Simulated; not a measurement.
# NiMn3N, a composed functional: a self-consistent calculation at fixed positions

Program: an electronic-structure code (development build), plane waves with its own PAW datasets. The cell is a known structure type with other elements put in, at an estimated volume. It was generated, and needn't be a real material.

## Input

Lengths are in Å, energies in eV and positions fractional. Keys for the starting density, mixing and convergence are left out.

```yaml
crystal:
  lattice:
    - [3.806161, 0.0, 0.0]
    - [0.0, 3.806161, 0.0]
    - [0.0, 0.0, 3.806161]
  atoms:
    - { symbol: Ni, position: [0.0, 0.0, 0.0], spin: 2.0 }
    - { symbol: Mn, position: [0.0, 0.5, 0.5], spin: -4.5 }
    - { symbol: Mn, position: [0.5, 0.0, 0.5], spin: 4.5 }
    - { symbol: Mn, position: [0.5, 0.5, 0.0], spin: -4.5 }
    - { symbol: "N", position: [0.5, 0.5, 0.5], spin: 0.0 }
kpoints:
  mp_grid: { grid: [5, 5, 5], shift: [0, 0, 0] }
magnetization:
  spin_polarized: true
scf:
  occupations: { method: fermi_dirac, width: 0.0766 }
hamiltonian:
  pseudopotentials: { kind: paw }
  xc:
    exchange: pbe
    correlation: pbe
    exx: { coeff: 0.268, omega: 0.102 }
basis:
  ecutwfc: 420
```

## Result

- Free energy: -17916.1614 eV per cell, -3583.2323 eV per atom (its zero depends on the PAW datasets)
- Energy extrapolated to zero smearing: -17916.1502 eV per cell
- Valence electrons: 68
- k-points at the start of the run: 18
- Spin: collinear
- Total spin moment of the cell: about -3.9 μB

Electrons near each atom are the smooth valence density's integral over a sphere (radii in Å: Ni 1.38, Mn 1.40, N 1.02). The spheres may overlap, only waves up to 11 Å⁻¹ are summed, and the values aren't ionic charges. The spin moments are the program's own, from other spheres that don't overlap.

| Atom | Electrons | Spin moment, μB |
|---|---|---|
| Ni 1 | 17.80 | -0.26 |
| Mn 2 | 15.12 | -3.29 |
| Mn 3 | 15.12 | 3.29 |
| Mn 4 | 15.12 | -3.29 |
| N 5 | 5.43 | 0.03 |

Long-wave Fourier components of the smooth valence density, as its integral over the cell times exp(-iG·r), in electrons:

| h k l | d, Å | Re | Im |
|---|---|---|---|
| 0 0 1 | 3.806 | -0.52 | 0.00 |
| 0 1 0 | 3.806 | -0.53 | 0.00 |
| 1 0 0 | 3.806 | -0.52 | 0.00 |
| 0 1 1 | 2.691 | 6.40 | 0.00 |
| 0 1 -1 | 2.691 | 6.40 | 0.00 |
| 1 0 1 | 2.691 | 6.39 | 0.00 |
| 1 0 -1 | 2.691 | 6.39 | 0.00 |
| 1 1 0 | 2.691 | 6.40 | 0.00 |
| 1 -1 0 | 2.691 | 6.40 | 0.00 |
| 1 1 1 | 2.197 | 33.4 | 0.00 |
| 1 1 -1 | 2.197 | 33.4 | 0.00 |
| 1 -1 1 | 2.197 | 33.4 | 0.00 |
| 1 -1 -1 | 2.197 | 33.4 | 0.00 |
| 0 0 2 | 1.903 | 33.5 | 0.00 |

This state isn't known to be the ground state.
